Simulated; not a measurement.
# Nd4B2Sb4Cu2, r2SCAN: a self-consistent calculation at fixed positions

Program: an electronic-structure code (development build), plane waves with its own PAW datasets. The cell is a stack of two films. It was generated, and needn't be a real material.

## Input

Lengths are in Å, energies in eV and positions fractional. Keys for the starting density, mixing and convergence are left out.

```yaml
crystal:
  lattice:
    - [4.934622, -0.032453, 0.083462]
    - [-0.027162, 4.190356, 0.019692]
    - [0.241136, 0.067978, 13.382256]
  atoms:
    - { symbol: Nd, position: [0.143313, 0.230108, 0.078238] }
    - { symbol: Nd, position: [0.655381, 0.815919, 0.222776] }
    - { symbol: B, position: [0.648749, 0.241461, 0.067355] }
    - { symbol: B, position: [0.122605, 0.791657, 0.220735] }
    - { symbol: Nd, position: [0.97755, 0.132372, 0.562305] }
    - { symbol: Nd, position: [0.466761, 0.66357, 0.910859] }
    - { symbol: Sb, position: [0.989754, 0.079817, 0.83498] }
    - { symbol: Sb, position: [0.488358, 0.632016, 0.62677] }
    - { symbol: Sb, position: [0.457772, 0.173688, 0.731479] }
    - { symbol: Sb, position: [0.979254, 0.627965, 0.714034] }
    - { symbol: Cu, position: [0.478902, 0.103998, 0.39642] }
    - { symbol: Cu, position: [0.958317, 0.624244, 0.38438] }
kpoints:
  mp_grid: { grid: [4, 4, 2], shift: [0.5, 0.5, 0.0] }
magnetization:
  spin_polarized: false
scf:
  occupations: { method: fermi_dirac, width: 0.0166 }
  lower_state_search: standard
hamiltonian:
  pseudopotentials: { kind: paw }
  xc: r2scan
basis:
  ecutwfc: 500
```

## Result

- Free energy: -68932.0570 eV per cell, -5744.3381 eV per atom (its zero depends on the PAW datasets)
- Energy extrapolated to zero smearing: -68932.0265 eV per cell
- Valence electrons: 160
- k-points at the start of the run: 16
- Spin: not polarised

Electrons near each atom are the smooth valence density's integral over a sphere (radii in Å: Nd 1.40, B 1.15, Sb 1.40, Cu 1.40). The spheres may overlap, only waves up to 11 Å⁻¹ are summed, and the values aren't ionic charges.

| Atom | Electrons |
|---|---|
| Nd 1 | 11.65 |
| Nd 2 | 11.64 |
| B 3 | 2.54 |
| B 4 | 2.56 |
| Nd 5 | 11.66 |
| Nd 6 | 11.60 |
| Sb 7 | 13.45 |
| Sb 8 | 13.59 |
| Sb 9 | 13.68 |
| Sb 10 | 13.66 |
| Cu 11 | 18.18 |
| Cu 12 | 18.24 |

Long-wave Fourier components of the smooth valence density, as its integral over the cell times exp(-iG·r), in electrons:

| h k l | d, Å | Re | Im |
|---|---|---|---|
| 0 0 1 | 13.376 | -20.4 | 16.3 |
| 0 0 2 | 6.688 | -16.4 | 10.3 |
| 1 0 0 | 4.932 | 0.98 | 0.60 |
| 1 0 1 | 4.681 | 7.47 | -6.34 |
| 1 0 -1 | 4.576 | -6.80 | -8.60 |
| 0 0 3 | 4.459 | 14.8 | -24.0 |
| 0 1 0 | 4.190 | 7.97 | 2.87 |
| 1 0 2 | 4.037 | -2.70 | -5.41 |
| 0 1 1 | 4.010 | 7.68 | -9.37 |
| 0 1 -1 | 3.987 | -3.77 | -0.81 |
| 1 0 -2 | 3.905 | 4.33 | -8.47 |
| 0 1 2 | 3.567 | -5.31 | -4.11 |
| 0 1 -2 | 3.535 | 2.71 | -19.8 |
| 1 0 3 | 3.367 | -19.3 | -12.0 |

This state isn't known to be the ground state.
